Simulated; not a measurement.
# Br2O2Sc2, a composed functional: a self-consistent calculation at fixed positions

Program: an electronic-structure code (development build), plane waves with its own PAW datasets. The cell is strained, with displaced atoms. It was generated, and needn't be a real material.

## Input

Lengths are in Å, energies in eV and positions fractional. Keys for the starting density, mixing and convergence are left out.

```yaml
crystal:
  lattice:
    - [3.532748, 0.005943, -0.00811]
    - [0.006619, 3.908692, -0.006078]
    - [-0.019871, -0.013372, 8.623674]
  atoms:
    - { symbol: Br, position: [0.270536, 0.271497, 0.157543] }
    - { symbol: Br, position: [0.733057, 0.736071, 0.83089] }
    - { symbol: O, position: [0.748729, 0.787321, 0.469776] }
    - { symbol: O, position: [0.226698, 0.248669, 0.530351] }
    - { symbol: Sc, position: [0.760537, 0.283661, 0.401498] }
    - { symbol: Sc, position: [0.242211, 0.746006, 0.599987] }
kpoints:
  mp_grid: { grid: [4, 3, 1], shift: [0, 0, 0] }
magnetization:
  spin_polarized: false
scf:
  occupations: { method: fermi_dirac }
hamiltonian:
  pseudopotentials: { kind: paw }
  xc:
    exchange: hjs_pbesol
    correlation: pbesol
    exx: { coeff: 0.19, omega: 0.213 }
basis:
  ecutwfc: 420
```

## Result

The hybrid ran on the mesh above. Its free energy and density were then corrected to a 5×5×2 mesh, by adding the change that a PBEsol run showed between the two meshes.

- Free energy: -10866.2347 eV per cell, -1811.0391 eV per atom (its zero depends on the PAW datasets)
- Valence electrons: 48
- k-points at the start of the run: 7
- Spin: not polarised

Electrons near each atom are the smooth valence density's integral over a sphere (radii in Å: Br 1.40, O 0.95, Sc 1.40). The spheres may overlap, only waves up to 11 Å⁻¹ are summed, and the values aren't ionic charges.

| Atom | Electrons |
|---|---|
| Br 1 | 6.10 |
| Br 2 | 6.13 |
| O 3 | 5.81 |
| O 4 | 5.82 |
| Sc 5 | 10.00 |
| Sc 6 | 9.99 |

Long-wave Fourier components of the smooth valence density, as the integral over the cell of the density times exp(-iG·r), in electrons:

| h k l | d, Å | Re | Im |
|---|---|---|---|
| 0 0 1 | 8.624 | -21.1 | 0.30 |
| 0 0 2 | 4.312 | 10.6 | -0.41 |
| 0 1 0 | 3.909 | -1.45 | 0.06 |
| 0 1 -1 | 3.564 | 12.5 | -0.86 |
| 0 1 1 | 3.556 | -13.0 | 0.49 |
| 1 0 0 | 3.533 | 0.62 | 0.06 |
| 1 0 -1 | 3.274 | -5.51 | -0.42 |
| 1 0 1 | 3.264 | 2.15 | -0.16 |
| 0 1 -2 | 2.900 | -2.78 | 0.03 |
| 0 1 2 | 2.891 | 4.39 | -1.08 |
| 0 0 3 | 2.874 | -9.25 | -0.62 |
| 1 0 -2 | 2.739 | 19.3 | -0.06 |
| 1 0 2 | 2.727 | -17.0 | -0.26 |
| 1 1 0 | 2.625 | -1.41 | -0.68 |

This state isn't known to be the ground state.
